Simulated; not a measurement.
# Al11Fe4, PBE: a self-consistent calculation at fixed positions

Program: an electronic-structure code (development build), plane waves with its own PAW datasets. The cell is a known structure type with other elements put in, then strained and with its atoms displaced. It was generated, and needn't be a real material.

## Input

Lengths are in Å, energies in eV and positions fractional. Keys for the starting density, mixing and convergence are left out.

```yaml
crystal:
  lattice:
    - [5.179287, 0.006821, 0.052176]
    - [-2.336767, 8.586888, -0.028221]
    - [-0.882479, -0.192209, 4.976735]
  atoms:
    - { symbol: Al, position: [0.732666, 0.373514, 0.172487] }
    - { symbol: Al, position: [0.284205, 0.619985, 0.829923] }
    - { symbol: Al, position: [0.003355, 0.993968, 0.009452] }
    - { symbol: Al, position: [0.904712, 0.123081, 0.486022] }
    - { symbol: Al, position: [0.104506, 0.877844, 0.525917] }
    - { symbol: Fe, position: [0.8578, 0.402552, 0.705507] }
    - { symbol: Fe, position: [0.151162, 0.598461, 0.293076] }
    - { symbol: Al, position: [0.175151, 0.324372, 0.059508] }
    - { symbol: Al, position: [0.832292, 0.686668, 0.939364] }
    - { symbol: Al, position: [0.551787, 0.133135, 0.849196] }
    - { symbol: Al, position: [0.465846, 0.875773, 0.165252] }
    - { symbol: Fe, position: [0.392135, 0.133774, 0.332628] }
    - { symbol: Fe, position: [0.603684, 0.863098, 0.668556] }
    - { symbol: Al, position: [0.321363, 0.367331, 0.571846] }
    - { symbol: Al, position: [0.673681, 0.62672, 0.422454] }
kpoints:
  mp_grid: { grid: [4, 2, 4], shift: [0.0, 0.0, 0.0] }
magnetization:
  spin_polarized: false
scf:
  occupations: { method: fermi_dirac }
  lower_state_search: "off"
hamiltonian:
  pseudopotentials: { kind: paw }
  xc: pbe
basis:
  ecutwfc: 420
```

## Result

- Free energy: -23838.1887 eV per cell, -1589.2126 eV per atom (its zero depends on the PAW datasets)
- Energy extrapolated to zero smearing: -23838.0251 eV per cell
- Valence electrons: 97
- k-points at the start of the run: 20
- Spin: not polarised

Electrons near each atom are the smooth valence density's integral over a sphere (radii in Å: Al 1.40, Fe 1.40). The spheres may overlap, only waves up to 11 Å⁻¹ are summed, and the values aren't ionic charges.

| Atom | Electrons |
|---|---|
| Al 1 | 2.34 |
| Al 2 | 2.32 |
| Al 3 | 2.29 |
| Al 4 | 2.18 |
| Al 5 | 2.18 |
| Fe 6 | 15.78 |
| Fe 7 | 15.77 |
| Al 8 | 2.33 |
| Al 9 | 2.32 |
| Al 10 | 2.19 |
| Al 11 | 2.20 |
| Fe 12 | 15.91 |
| Fe 13 | 15.90 |
| Al 14 | 2.33 |
| Al 15 | 2.29 |

Long-wave Fourier components of the smooth valence density, as its integral over the cell times exp(-iG·r), in electrons:

| h k l | d, Å | Re | Im |
|---|---|---|---|
| 0 1 0 | 8.584 | -4.39 | 0.20 |
| 0 0 1 | 4.985 | -19.6 | -0.10 |
| 1 0 0 | 4.928 | -4.45 | -0.75 |
| 1 -1 0 | 4.864 | -25.7 | 0.79 |
| 0 1 -1 | 4.386 | 0.31 | 0.29 |
| 0 2 0 | 4.292 | 4.92 | 0.12 |
| 0 1 1 | 4.240 | -5.60 | -0.16 |
| 1 1 0 | 3.857 | -25.4 | -0.49 |
| 1 0 -1 | 3.844 | 37.8 | -0.01 |
| 1 -2 0 | 3.766 | 40.5 | -1.01 |
| 1 -1 -1 | 3.764 | 20.7 | 0.11 |
| 0 2 -1 | 3.317 | 40.1 | 0.50 |
| 1 1 -1 | 3.299 | -14.1 | 1.13 |
| 1 -1 1 | 3.254 | -8.28 | -0.24 |

This state isn't known to be the ground state.
